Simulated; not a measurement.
# CaSnB2O6, PBE: a self-consistent calculation at fixed positions

Program: an electronic-structure code (development build), plane waves with its own PAW datasets. The cell is a slab in vacuum. It was generated, and needn't be a real material.

## Input

Lengths are in Å, energies in eV and positions fractional. Keys for the starting density, mixing and convergence are left out.

```yaml
crystal:
  lattice:
    - [4.854479, 0.0, 0.0]
    - [2.330345, 4.133662, 0.0]
    - [0.0, 0.0, 17.199764]
  atoms:
    - { symbol: Ca, position: [0.939458, 0.946298, 0.036583] }
    - { symbol: Sn, position: [0.266051, 0.292924, 0.20333] }
    - { symbol: B, position: [0.926294, 0.966898, 0.275351] }
    - { symbol: B, position: [0.627079, 0.62576, 0.139068] }
    - { symbol: O, position: [0.187004, 0.659775, 0.272661] }
    - { symbol: O, position: [0.970796, 0.214024, 0.279166] }
    - { symbol: O, position: [0.621239, 0.004072, 0.274914] }
    - { symbol: O, position: [0.333067, 0.944114, 0.133904] }
    - { symbol: O, position: [0.58613, 0.367308, 0.128727] }
    - { symbol: O, position: [0.904197, 0.601505, 0.131989] }
kpoints:
  mp_grid: { grid: [4, 4, 1], shift: [0.0, 0.0, 0.0] }
magnetization:
  spin_polarized: false
scf:
  occupations: { method: fermi_dirac }
  lower_state_search: "off"
hamiltonian:
  pseudopotentials: { kind: paw }
  xc: pbe
basis:
  ecutwfc: 420
```

## Result

- Free energy: -11560.7236 eV per cell, -1156.0724 eV per atom (its zero depends on the PAW datasets)
- Energy extrapolated to zero smearing: -11560.6519 eV per cell
- Valence electrons: 66
- k-points at the start of the run: 10
- Spin: not polarised

Electrons near each atom are the smooth valence density's integral over a sphere (radii in Å: Ca 1.40, Sn 1.40, B 1.15, O 0.95). The spheres may overlap, only waves up to 11 Å⁻¹ are summed, and the values aren't ionic charges.

| Atom | Electrons |
|---|---|
| Ca 1 | 8.30 |
| Sn 2 | 12.85 |
| B 3 | 5.56 |
| B 4 | 5.42 |
| O 5 | 5.83 |
| O 6 | 5.87 |
| O 7 | 5.80 |
| O 8 | 5.85 |
| O 9 | 5.89 |
| O 10 | 5.98 |

Long-wave Fourier components of the smooth valence density, as its integral over the cell times exp(-iG·r), in electrons:

| h k l | d, Å | Re | Im |
|---|---|---|---|
| 0 0 1 | 17.200 | 23.8 | -51.3 |
| 0 0 2 | 8.600 | -23.7 | -24.7 |
| 0 0 3 | 5.733 | -9.14 | 7.44 |
| 0 0 4 | 4.300 | 4.67 | -3.80 |
| 1 0 0 | 4.229 | 6.30 | -4.54 |
| 1 1 0 | 4.143 | -2.51 | 7.17 |
| 0 1 0 | 4.134 | 5.04 | -5.53 |
| 1 0 1 | 4.106 | -4.32 | -1.30 |
| 1 0 -1 | 4.106 | 9.03 | 3.45 |
| 1 1 1 | 4.028 | 5.97 | 7.41 |
| 1 1 -1 | 4.028 | -3.48 | -4.21 |
| 0 1 1 | 4.019 | -5.31 | -0.14 |
| 0 1 -1 | 4.019 | 9.09 | 2.30 |
| 1 0 2 | 3.795 | -0.05 | 12.7 |

This state isn't known to be the ground state.
